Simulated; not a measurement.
# Ca4Si4Mg4, PBE: a self-consistent calculation at fixed positions

Program: an electronic-structure code (development build), plane waves with its own PAW datasets. The cell is strained, with displaced atoms. It was generated, and needn't be a real material.

## Input

Lengths are in Å, energies in eV and positions fractional. Keys for the starting density, mixing and convergence are left out.

```yaml
crystal:
  lattice:
    - [7.318447, 0.012166, -0.063111]
    - [0.007205, 4.373101, -0.018451]
    - [-0.070201, -0.034653, 8.192459]
  atoms:
    - { symbol: Ca, position: [0.997487, 0.298788, 0.676905] }
    - { symbol: Ca, position: [0.485146, 0.718536, 0.186697] }
    - { symbol: Ca, position: [0.502131, 0.314576, 0.822995] }
    - { symbol: Ca, position: [0.963495, 0.749354, 0.305577] }
    - { symbol: Si, position: [0.252185, 0.202221, 0.38097] }
    - { symbol: Si, position: [0.243417, 0.759669, 0.909553] }
    - { symbol: Si, position: [0.745045, 0.29029, 0.118196] }
    - { symbol: Si, position: [0.704912, 0.74294, 0.621539] }
    - { symbol: Mg, position: [0.168735, 0.275638, 0.047499] }
    - { symbol: Mg, position: [0.363207, 0.707103, 0.583525] }
    - { symbol: Mg, position: [0.643583, 0.238195, 0.427562] }
    - { symbol: Mg, position: [0.855517, 0.698528, 0.90911] }
kpoints:
  mp_grid: { grid: [3, 4, 3], shift: [0.0, 0.5, 0.0] }
magnetization:
  spin_polarized: false
scf:
  occupations: { method: fermi_dirac, width: 0.0578 }
  lower_state_search: "off"
hamiltonian:
  pseudopotentials: { kind: paw }
  xc: pbe
basis:
  ecutwfc: 420
```

## Result

- Free energy: -17509.2876 eV per cell, -1459.1073 eV per atom (its zero depends on the PAW datasets)
- Energy extrapolated to zero smearing: -17509.2816 eV per cell
- Valence electrons: 96
- k-points at the start of the run: 18
- Spin: not polarised

Electrons near each atom are the smooth valence density's integral over a sphere (radii in Å: Ca 1.40, Si 1.40, Mg 1.40). The spheres may overlap, only waves up to 11 Å⁻¹ are summed, and the values aren't ionic charges.

| Atom | Electrons |
|---|---|
| Ca 1 | 8.50 |
| Ca 2 | 8.57 |
| Ca 3 | 8.58 |
| Ca 4 | 8.47 |
| Si 5 | 3.19 |
| Si 6 | 3.38 |
| Si 7 | 3.30 |
| Si 8 | 3.38 |
| Mg 9 | 9.11 |
| Mg 10 | 9.06 |
| Mg 11 | 9.04 |
| Mg 12 | 9.06 |

Long-wave Fourier components of the smooth valence density, as the integral over the cell of the density times exp(-iG·r), in electrons:

| h k l | d, Å | Re | Im |
|---|---|---|---|
| 0 0 1 | 8.191 | 1.17 | 1.79 |
| 1 0 0 | 7.318 | -2.75 | 0.76 |
| 1 0 -1 | 5.504 | 5.29 | -3.78 |
| 1 0 1 | 5.411 | 6.89 | -2.23 |
| 0 1 0 | 4.373 | -12.0 | 0.40 |
| 0 0 2 | 4.096 | 1.56 | 1.42 |
| 0 1 -1 | 3.871 | -8.60 | 5.25 |
| 0 1 1 | 3.844 | 1.65 | -5.41 |
| 1 1 0 | 3.759 | -0.53 | 0.04 |
| 1 -1 0 | 3.748 | 2.16 | -0.16 |
| 2 0 0 | 3.659 | 9.47 | 3.95 |
| 1 0 -2 | 3.600 | 12.8 | -5.52 |
| 1 0 2 | 3.548 | -14.2 | -1.91 |
| 1 1 -1 | 3.438 | -17.7 | -0.30 |

This state isn't known to be the ground state.
